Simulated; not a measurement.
# CeSi2Cr2C, PBE: a self-consistent calculation at fixed positions

Program: an electronic-structure code (development build), plane waves with its own PAW datasets. The cell is strained, with displaced atoms. It was generated, and needn't be a real material.

## Input

Lengths are in Å, energies in eV and positions fractional. Keys for the starting density, mixing and convergence are left out.

```yaml
crystal:
  lattice:
    - [4.162692, -0.03205, -0.004479]
    - [-0.03205, 4.129739, 0.009607]
    - [-0.0059, 0.012654, 5.392617]
  atoms:
    - { symbol: Ce, position: [0.988854, 0.99027, 0.029585] }
    - { symbol: Si, position: [0.487911, 0.570104, 0.201544] }
    - { symbol: Si, position: [0.497706, 0.46297, 0.752323] }
    - { symbol: Cr, position: [0.992411, 0.465198, 0.493536] }
    - { symbol: Cr, position: [0.52141, 0.948181, 0.501612] }
    - { symbol: C, position: [0.997901, 0.045346, 0.505081] }
kpoints:
  mp_grid: { grid: [4, 4, 4], shift: [0.5, 0.0, 0.5] }
magnetization:
  spin_polarized: false
scf:
  occupations: { method: fermi_dirac }
  lower_state_search: "off"
hamiltonian:
  pseudopotentials: { kind: paw }
  xc: pbe
basis:
  ecutwfc: 420
```

## Result

- Free energy: -14854.9690 eV per cell, -2475.8282 eV per atom (its zero depends on the PAW datasets)
- Energy extrapolated to zero smearing: -14854.8431 eV per cell
- Valence electrons: 52
- k-points at the start of the run: 32
- Spin: not polarised

Electrons near each atom are the smooth valence density's integral over a sphere (radii in Å: Ce 1.40, Si 1.40, Cr 1.40, C 1.06). The spheres may overlap, only waves up to 11 Å⁻¹ are summed, and the values aren't ionic charges.

| Atom | Electrons |
|---|---|
| Ce 1 | 9.38 |
| Si 2 | 3.60 |
| Si 3 | 3.54 |
| Cr 4 | 14.01 |
| Cr 5 | 13.81 |
| C 6 | 3.94 |

Long-wave Fourier components of the smooth valence density, as its integral over the cell times exp(-iG·r), in electrons:

| h k l | d, Å | Re | Im |
|---|---|---|---|
| 0 0 1 | 5.393 | -18.4 | -1.77 |
| 1 0 0 | 4.162 | 5.97 | 2.41 |
| 0 1 0 | 4.129 | 5.68 | 1.17 |
| 1 0 -1 | 3.298 | 2.13 | -0.05 |
| 1 0 1 | 3.292 | 2.11 | -3.02 |
| 0 1 1 | 3.286 | 3.47 | -0.39 |
| 0 1 -1 | 3.271 | 1.73 | 0.78 |
| 1 -1 0 | 2.954 | -8.99 | 6.89 |
| 1 1 0 | 2.909 | -9.63 | -4.45 |
| 0 0 2 | 2.696 | 21.4 | -1.39 |
| 1 -1 -1 | 2.596 | 16.9 | -5.52 |
| 1 -1 1 | 2.586 | 17.8 | -5.93 |
| 1 1 1 | 2.562 | 17.3 | 4.49 |
| 1 1 -1 | 2.558 | 18.0 | 4.96 |

This state isn't known to be the ground state.
